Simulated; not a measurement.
# I3RbGe, PBEsol: a self-consistent calculation at fixed positions

Program: an electronic-structure code (development build), plane waves with its own PAW datasets. The cell is a known structure type with other elements put in, then strained and with its atoms displaced. It was generated, and needn't be a real material.

## Input

Lengths are in Å, energies in eV and positions fractional. Keys for the starting density, mixing and convergence are left out.

```yaml
crystal:
  lattice:
    - [4.231789, 2.372706, 3.467829]
    - [-4.200731, 2.30908, 3.474537]
    - [-0.039573, -4.654185, 3.452347]
  atoms:
    - { symbol: I, position: [0.488003, 0.021046, 0.485251] }
    - { symbol: I, position: [0.544641, 0.524573, 0.982149] }
    - { symbol: I, position: [0.067911, 0.587016, 0.488383] }
    - { symbol: Rb, position: [0.999928, 0.977343, 0.996737] }
    - { symbol: Ge, position: [0.504364, 0.550041, 0.559188] }
kpoints:
  mp_grid: { grid: [3, 3, 3], shift: [0.0, 0.5, 0.0] }
magnetization:
  spin_polarized: false
scf:
  occupations: { method: fermi_dirac, width: 0.0187 }
  lower_state_search: "off"
hamiltonian:
  pseudopotentials: { kind: paw }
  xc: pbesol
basis:
  ecutwfc: 420
```

## Result

- Free energy: -29770.7965 eV per cell, -5954.1593 eV per atom (its zero depends on the PAW datasets)
- Energy extrapolated to zero smearing: -29770.7965 eV per cell
- Valence electrons: 74
- k-points at the start of the run: 14
- Spin: not polarised

Electrons near each atom are the smooth valence density's integral over a sphere (radii in Å: I 1.40, Rb 1.40, Ge 1.40). The spheres may overlap, only waves up to 11 Å⁻¹ are summed, and the values aren't ionic charges.

| Atom | Electrons |
|---|---|
| I 1 | 15.10 |
| I 2 | 15.16 |
| I 3 | 15.12 |
| Rb 4 | 7.42 |
| Ge 5 | 12.78 |

Long-wave Fourier components of the smooth valence density, as the integral over the cell of the density times exp(-iG·r), in electrons:

| h k l | d, Å | Re | Im |
|---|---|---|---|
| 1 0 0 | 5.962 | -20.7 | -2.76 |
| 0 1 0 | 5.915 | -17.2 | 12.7 |
| 0 0 1 | 5.789 | -19.2 | 3.80 |
| 0 1 1 | 4.226 | 0.15 | -10.9 |
| 1 -1 0 | 4.216 | 3.82 | -3.47 |
| 1 0 1 | 4.200 | 4.02 | 4.47 |
| 1 1 0 | 4.182 | 7.81 | 2.98 |
| 1 0 -1 | 4.107 | 5.98 | 14.2 |
| 0 1 -1 | 4.054 | 2.44 | 0.17 |
| 1 1 1 | 3.465 | 26.1 | -4.49 |
| 1 -1 -1 | 3.430 | 30.0 | -7.89 |
| 1 -1 1 | 3.386 | 27.3 | 5.56 |
| 1 1 -1 | 3.320 | 20.2 | -16.5 |
| 2 0 0 | 2.981 | 38.7 | -12.0 |

This state isn't known to be the ground state.
